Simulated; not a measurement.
# Mg2In2, PBE with spin-orbit coupling: a self-consistent calculation at fixed positions

Program: an electronic-structure code (development build), plane waves with its own PAW datasets. The cell matches entry 1538230 of the Crystallography Open Database, at 1.000 times its volume per atom.

## Input

Lengths are in Å, energies in eV and positions fractional. Keys for the starting density, mixing and convergence are left out.

```yaml
crystal:
  lattice:
    - [4.5805422, 0.0, 0.0]
    - [0.0, 4.5805422, 0.0]
    - [0.0, 0.0, 4.39251994]
  atoms:
    - { symbol: Mg, position: [0.0, 0.5, 0.5] }
    - { symbol: Mg, position: [0.5, 0.0, 0.5] }
    - { symbol: In, position: [0.0, 0.0, 0.0] }
    - { symbol: In, position: [0.5, 0.5, 0.0] }
kpoints:
  mp_grid: { grid: [4, 4, 4], shift: [0.5, 0.5, 0.5] }
magnetization:
  noncollinear: true
  spin_orbit: true
scf:
  occupations: { method: fermi_dirac }
hamiltonian:
  pseudopotentials: { kind: paw_fr }
  xc: pbe
basis:
  ecutwfc: 420
```

## Result

- Free energy: -15047.6608 eV per cell, -3761.9152 eV per atom (its zero depends on the PAW datasets)
- Energy extrapolated to zero smearing: -15047.6281 eV per cell
- Valence electrons: 46
- k-points at the start of the run: 6
- Spin: spinor wavefunctions, with every site's spin moment under 0.01 μB

Electrons near each atom are the smooth valence density's integral over a sphere (radii in Å: Mg 1.40, In 1.40). The spheres may overlap, only waves up to 11 Å⁻¹ are summed, and the values aren't ionic charges.

| Atom | Electrons |
|---|---|
| Mg 1 | 8.86 |
| Mg 2 | 8.86 |
| In 3 | 11.47 |
| In 4 | 11.47 |

Long-wave Fourier components of the smooth valence density, as its integral over the cell times exp(-iG·r), in electrons:

| h k l | d, Å | Re | Im |
|---|---|---|---|
| 0 0 1 | 4.393 | 3.25 | 0.00 |
| 1 1 0 | 3.239 | 1.54 | 0.00 |
| 1 -1 0 | 3.239 | 1.54 | 0.00 |
| 1 1 1 | 2.607 | 26.3 | 0.00 |
| 1 1 -1 | 2.607 | 26.3 | 0.00 |
| 1 -1 1 | 2.607 | 26.3 | 0.00 |
| 1 -1 -1 | 2.607 | 26.3 | 0.00 |
| 0 2 0 | 2.290 | 23.7 | 0.00 |
| 2 0 0 | 2.290 | 23.7 | 0.00 |
| 0 0 2 | 2.196 | 22.8 | 0.00 |
| 0 2 1 | 2.031 | -1.98 | 0.00 |
| 0 2 -1 | 2.031 | -1.98 | 0.00 |
| 2 0 1 | 2.031 | -1.98 | 0.00 |
| 2 0 -1 | 2.031 | -1.98 | 0.00 |

This state isn't known to be the ground state.
